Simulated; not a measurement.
# C3NH9, PBE: a self-consistent calculation at fixed positions

Program: an electronic-structure code (development build), plane waves with its own PAW datasets. The system is an isolated atom, molecule or cluster in a periodic box.

## Input

Lengths are in Å, energies in eV and positions fractional. Keys for the starting density, mixing and convergence are left out.

```yaml
crystal:
  lattice:
    - [15.679955, 0.0, 0.0]
    - [0.0, 15.329177, 0.0]
    - [0.0, 0.0, 14.57833]
  atoms:
    - { symbol: C, position: [0.430147729, 0.418212142, 0.457889954] }
    - { symbol: "N", position: [0.421459809, 0.515566685, 0.474681767] }
    - { symbol: C, position: [0.491200388, 0.545727717, 0.53443851] }
    - { symbol: C, position: [0.572891496, 0.542397683, 0.478702233] }
    - { symbol: H, position: [0.381192269, 0.397030518, 0.417589238] }
    - { symbol: H, position: [0.433042554, 0.389915093, 0.523668227] }
    - { symbol: H, position: [0.492580747, 0.408476214, 0.425954927] }
    - { symbol: H, position: [0.428382082, 0.54263806, 0.414913186] }
    - { symbol: H, position: [0.499356466, 0.502942719, 0.590002589] }
    - { symbol: H, position: [0.47801871, 0.610084907, 0.55618544] }
    - { symbol: H, position: [0.600758676, 0.478945229, 0.479503357] }
    - { symbol: H, position: [0.618807731, 0.589861344, 0.507872826] }
    - { symbol: H, position: [0.561301565, 0.563302342, 0.409997411] }
kpoints:
  mp_grid: { grid: [1, 1, 1], shift: [0.0, 0.0, 0.0] }
magnetization:
  spin_polarized: false
scf:
  occupations: { method: fermi_dirac, width: 0.016 }
  lower_state_search: "off"
hamiltonian:
  pseudopotentials: { kind: paw }
  xc: pbe
basis:
  ecutwfc: 420
```

## Result

- Free energy: -1281.0055 eV per cell, -98.5389 eV per atom (its zero depends on the PAW datasets)
- Energy extrapolated to zero smearing: -1281.0055 eV per cell
- Valence electrons: 26
- k-points at the start of the run: 1
- Spin: not polarised

Electrons near each atom are the smooth valence density's integral over a sphere (radii in Å: C 1.06, N 1.02, H 0.66). The spheres may overlap, only waves up to 11 Å⁻¹ are summed, and the values aren't ionic charges.

| Atom | Electrons |
|---|---|
| C 1 | 4.73 |
| N 2 | 5.47 |
| C 3 | 4.82 |
| C 4 | 4.70 |
| H 5 | 0.97 |
| H 6 | 0.93 |
| H 7 | 0.89 |
| H 8 | 1.07 |
| H 9 | 0.94 |
| H 10 | 0.93 |
| H 11 | 0.91 |
| H 12 | 0.86 |
| H 13 | 0.91 |

Long-wave Fourier components of the smooth valence density, as its integral over the cell times exp(-iG·r), in electrons:

| h k l | d, Å | Re | Im |
|---|---|---|---|
| 1 0 0 | 15.680 | -23.1 | -2.62 |
| 0 1 0 | 15.329 | -23.6 | 0.65 |
| 0 0 1 | 14.578 | -24.4 | -2.47 |
| 1 1 0 | 10.961 | 19.2 | 1.60 |
| 1 -1 0 | 10.961 | 22.9 | 2.94 |
| 1 0 1 | 10.677 | 21.0 | 4.40 |
| 1 0 -1 | 10.677 | 22.4 | 0.42 |
| 0 1 1 | 10.564 | 21.3 | 1.53 |
| 0 1 -1 | 10.564 | 23.1 | -2.87 |
| 1 1 1 | 8.761 | -16.6 | -2.76 |
| 1 1 -1 | 8.761 | -19.5 | -0.09 |
| 1 -1 1 | 8.761 | -21.7 | -4.96 |
| 1 -1 -1 | 8.761 | -21.3 | -0.57 |
| 2 0 0 | 7.840 | 15.8 | 4.54 |

This state isn't known to be the ground state.
